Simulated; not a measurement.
# BaMo6Se8, LDA: a self-consistent calculation at fixed positions

Program: an electronic-structure code (development build), plane waves with its own PAW datasets. The cell is a known structure type with other elements put in, then strained and with its atoms displaced. It was generated, and needn't be a real material.

## Input

Lengths are in Å, energies in eV and positions fractional. Keys for the starting density, mixing and convergence are left out.

```yaml
crystal:
  lattice:
    - [7.026091, -0.020716, -0.003958]
    - [0.219266, 7.122301, -0.018134]
    - [0.142674, 0.135328, 7.158482]
  atoms:
    - { symbol: Ba, position: [0.999088, 0.0179, 0.987487] }
    - { symbol: Mo, position: [0.232602, 0.573714, 0.441831] }
    - { symbol: Mo, position: [0.753729, 0.425944, 0.55983] }
    - { symbol: Mo, position: [0.415561, 0.235761, 0.567494] }
    - { symbol: Mo, position: [0.592299, 0.770824, 0.442052] }
    - { symbol: Mo, position: [0.56694, 0.410143, 0.230227] }
    - { symbol: Mo, position: [0.416728, 0.606969, 0.790902] }
    - { symbol: Se, position: [0.13708, 0.42946, 0.728449] }
    - { symbol: Se, position: [0.892519, 0.612727, 0.241107] }
    - { symbol: Se, position: [0.254899, 0.243678, 0.257776] }
    - { symbol: Se, position: [0.731619, 0.752588, 0.732362] }
    - { symbol: Se, position: [0.389482, 0.750298, 0.125295] }
    - { symbol: Se, position: [0.607745, 0.275937, 0.872695] }
    - { symbol: Se, position: [0.752643, 0.138152, 0.371912] }
    - { symbol: Se, position: [0.257408, 0.876566, 0.610472] }
kpoints:
  mp_grid: { grid: [3, 3, 3], shift: [0.0, 0.0, 0.0] }
magnetization:
  spin_polarized: false
scf:
  occupations: { method: fermi_dirac }
  lower_state_search: "off"
hamiltonian:
  pseudopotentials: { kind: paw }
  xc: lda
basis:
  ecutwfc: 420
```

## Result

- Free energy: -77910.3761 eV per cell, -5194.0251 eV per atom (its zero depends on the PAW datasets)
- Energy extrapolated to zero smearing: -77910.2496 eV per cell
- Valence electrons: 222
- k-points at the start of the run: 14
- Spin: not polarised

Electrons near each atom are the smooth valence density's integral over a sphere (radii in Å: Ba 1.40, Mo 1.40, Se 1.40). The spheres may overlap, only waves up to 11 Å⁻¹ are summed, and the values aren't ionic charges.

| Atom | Electrons |
|---|---|
| Ba 1 | 7.31 |
| Mo 2 | 12.70 |
| Mo 3 | 12.64 |
| Mo 4 | 12.62 |
| Mo 5 | 12.64 |
| Mo 6 | 12.62 |
| Mo 7 | 12.73 |
| Se 8 | 15.32 |
| Se 9 | 15.00 |
| Se 10 | 15.17 |
| Se 11 | 15.32 |
| Se 12 | 15.06 |
| Se 13 | 15.09 |
| Se 14 | 15.18 |
| Se 15 | 15.17 |

Long-wave Fourier components of the smooth valence density, as the integral over the cell of the density times exp(-iG·r), in electrons:

| h k l | d, Å | Re | Im |
|---|---|---|---|
| 0 0 1 | 7.159 | -38.0 | -0.17 |
| 0 1 0 | 7.122 | -37.9 | 2.69 |
| 1 0 0 | 7.022 | -37.9 | -2.74 |
| 0 1 1 | 5.091 | -2.22 | -2.07 |
| 1 1 0 | 5.071 | 8.37 | 1.89 |
| 1 0 1 | 5.061 | 7.94 | -3.03 |
| 0 1 -1 | 5.008 | 12.5 | 3.42 |
| 1 0 -1 | 4.966 | -0.39 | 3.96 |
| 1 -1 0 | 4.933 | 0.14 | 0.17 |
| 1 1 1 | 4.188 | 13.7 | -0.19 |
| 1 1 -1 | 4.089 | 15.9 | -2.38 |
| 1 -1 1 | 4.066 | 5.01 | -0.35 |
| 1 -1 -1 | 4.059 | 14.8 | -0.39 |
| 0 0 2 | 3.579 | -32.0 | -3.79 |

This state isn't known to be the ground state.
